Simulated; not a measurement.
# KYbSe2, r2SCAN with spin-orbit coupling: a self-consistent calculation at fixed positions

Program: an electronic-structure code (development build), plane waves with its own PAW datasets. The cell is strained, with displaced atoms. It was generated, and needn't be a real material.

## Input

Lengths are in Å, energies in eV and positions fractional. Keys for the starting density, mixing and convergence are left out.

```yaml
crystal:
  lattice:
    - [2.006329, 3.481272, 0.006324]
    - [-2.044386, 3.503244, -0.046268]
    - [-1.934912, 1.132627, 7.343229]
  atoms:
    - { symbol: K, position: [0.534319, 0.067151, 0.518837] }
    - { symbol: Yb, position: [0.995045, 0.058474, 0.969291], spin: 1, spin_axis: [0.49933, 0.86641, 0.00157] }
    - { symbol: Se, position: [0.311602, 0.374454, 0.797308] }
    - { symbol: Se, position: [0.735899, 0.569996, 0.200094] }
kpoints:
  mp_grid: { grid: [5, 5, 3], shift: [0.0, 0.0, 0.0] }
magnetization:
  noncollinear: true
  spin_orbit: true
scf:
  occupations: { method: fermi_dirac }
hamiltonian:
  pseudopotentials: { kind: paw_fr }
  xc: r2scan
basis:
  ecutwfc: 500
```

## Result

- Free energy: -26279.5265 eV per cell, -6569.8816 eV per atom (its zero depends on the PAW datasets)
- Energy extrapolated to zero smearing: -26279.4716 eV per cell
- Valence electrons: 65
- k-points at the start of the run: 75
- Spin: spinor wavefunctions
- Total spin moment of the cell: about (0.3, 0.6, 0.0) μB

Electrons near each atom are the smooth valence density's integral over a sphere (radii in Å: K 1.40, Yb 1.40, Se 1.40). The spheres may overlap, only waves up to 11 Å⁻¹ are summed, and the values aren't ionic charges. The spin moments are the program's own, under a smooth weight round each atom that overlaps its neighbours', so an atom can show some of a neighbour's spin and they needn't add up to the total.

| Atom | Electrons | Spin moment (x, y, z), μB |
|---|---|---|
| K 1 | 7.93 | 0.00, 0.00, 0.00 |
| Yb 2 | 22.12 | 0.26, 0.46, 0.00 |
| Se 3 | 15.42 | 0.01, 0.02, 0.00 |
| Se 4 | 15.08 | 0.03, 0.04, 0.00 |

Long-wave Fourier components of the smooth valence density, as the integral over the cell of the density times exp(-iG·r), in electrons:

| h k l | d, Å | Re | Im |
|---|---|---|---|
| 0 0 1 | 7.374 | 22.9 | 5.18 |
| 0 0 2 | 3.687 | 2.30 | 5.15 |
| 0 1 1 | 3.461 | 19.7 | 1.11 |
| 1 1 0 | 3.455 | 3.23 | -2.62 |
| 1 0 0 | 3.454 | 6.47 | 2.56 |
| 0 1 0 | 3.382 | 2.37 | -12.0 |
| 1 1 1 | 3.319 | -2.18 | -7.06 |
| 1 0 -1 | 3.310 | -0.49 | 0.33 |
| 1 0 1 | 2.972 | 39.1 | -0.69 |
| 1 1 -1 | 2.968 | 35.2 | -10.3 |
| 0 1 2 | 2.932 | 41.3 | 1.43 |
| 0 1 -1 | 2.793 | -7.63 | -9.67 |
| 1 1 2 | 2.726 | 7.67 | 4.04 |
| 1 0 -2 | 2.717 | 2.48 | -4.15 |

This state isn't known to be the ground state.
